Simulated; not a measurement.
# O3ZrCa, PBE: a self-consistent calculation at fixed positions

Program: an electronic-structure code (development build), plane waves with its own PAW datasets. The cell matches entry 5910140 of the Crystallography Open Database, at 1.040 times its volume per atom.

## Input

Lengths are in Å, energies in eV and positions fractional. Keys for the starting density, mixing and convergence are left out.

```yaml
crystal:
  lattice:
    - [4.042372, 0.0, 0.0]
    - [0.0, 4.042372, 0.0]
    - [0.0, 0.0, 4.042372]
  atoms:
    - { symbol: O, position: [0.5, 0.5, 0.0] }
    - { symbol: O, position: [0.0, 0.5, 0.5] }
    - { symbol: O, position: [0.5, 0.0, 0.5] }
    - { symbol: Zr, position: [0.5, 0.5, 0.5] }
    - { symbol: Ca, position: [0.0, 0.0, 0.0] }
kpoints:
  mp_grid: { grid: [5, 5, 5], shift: [0.5, 0.5, 0.5] }
magnetization:
  spin_polarized: false
scf:
  occupations: { method: fermi_dirac }
  lower_state_search: "off"
hamiltonian:
  pseudopotentials: { kind: paw }
  xc: pbe
basis:
  ecutwfc: 420
```

## Result

- Free energy: -7711.0061 eV per cell, -1542.2012 eV per atom (its zero depends on the PAW datasets)
- Energy extrapolated to zero smearing: -7711.0061 eV per cell
- Valence electrons: 40
- k-points at the start of the run: 10
- Spin: not polarised

Electrons near each atom are the smooth valence density's integral over a sphere (radii in Å: O 0.95, Zr 1.40, Ca 1.40). The spheres may overlap, only waves up to 11 Å⁻¹ are summed, and the values aren't ionic charges.

| Atom | Electrons |
|---|---|
| O 1 | 5.78 |
| O 2 | 5.78 |
| O 3 | 5.78 |
| Zr 4 | 10.91 |
| Ca 5 | 8.27 |

Long-wave Fourier components of the smooth valence density, as its integral over the cell times exp(-iG·r), in electrons:

| h k l | d, Å | Re | Im |
|---|---|---|---|
| 0 0 1 | 4.042 | -6.17 | 0.00 |
| 0 1 0 | 4.042 | -6.17 | 0.00 |
| 1 0 0 | 4.042 | -6.17 | 0.00 |
| 0 1 1 | 2.858 | 6.51 | 0.00 |
| 0 1 -1 | 2.858 | 6.51 | 0.00 |
| 1 0 1 | 2.858 | 6.51 | 0.00 |
| 1 0 -1 | 2.858 | 6.51 | 0.00 |
| 1 1 0 | 2.858 | 6.51 | 0.00 |
| 1 -1 0 | 2.858 | 6.51 | 0.00 |
| 1 1 1 | 2.334 | 11.2 | 0.00 |
| 1 1 -1 | 2.334 | 11.2 | 0.00 |
| 1 -1 1 | 2.334 | 11.2 | 0.00 |
| 1 -1 -1 | 2.334 | 11.2 | 0.00 |
| 0 0 2 | 2.021 | 16.2 | 0.00 |

This state isn't known to be the ground state.
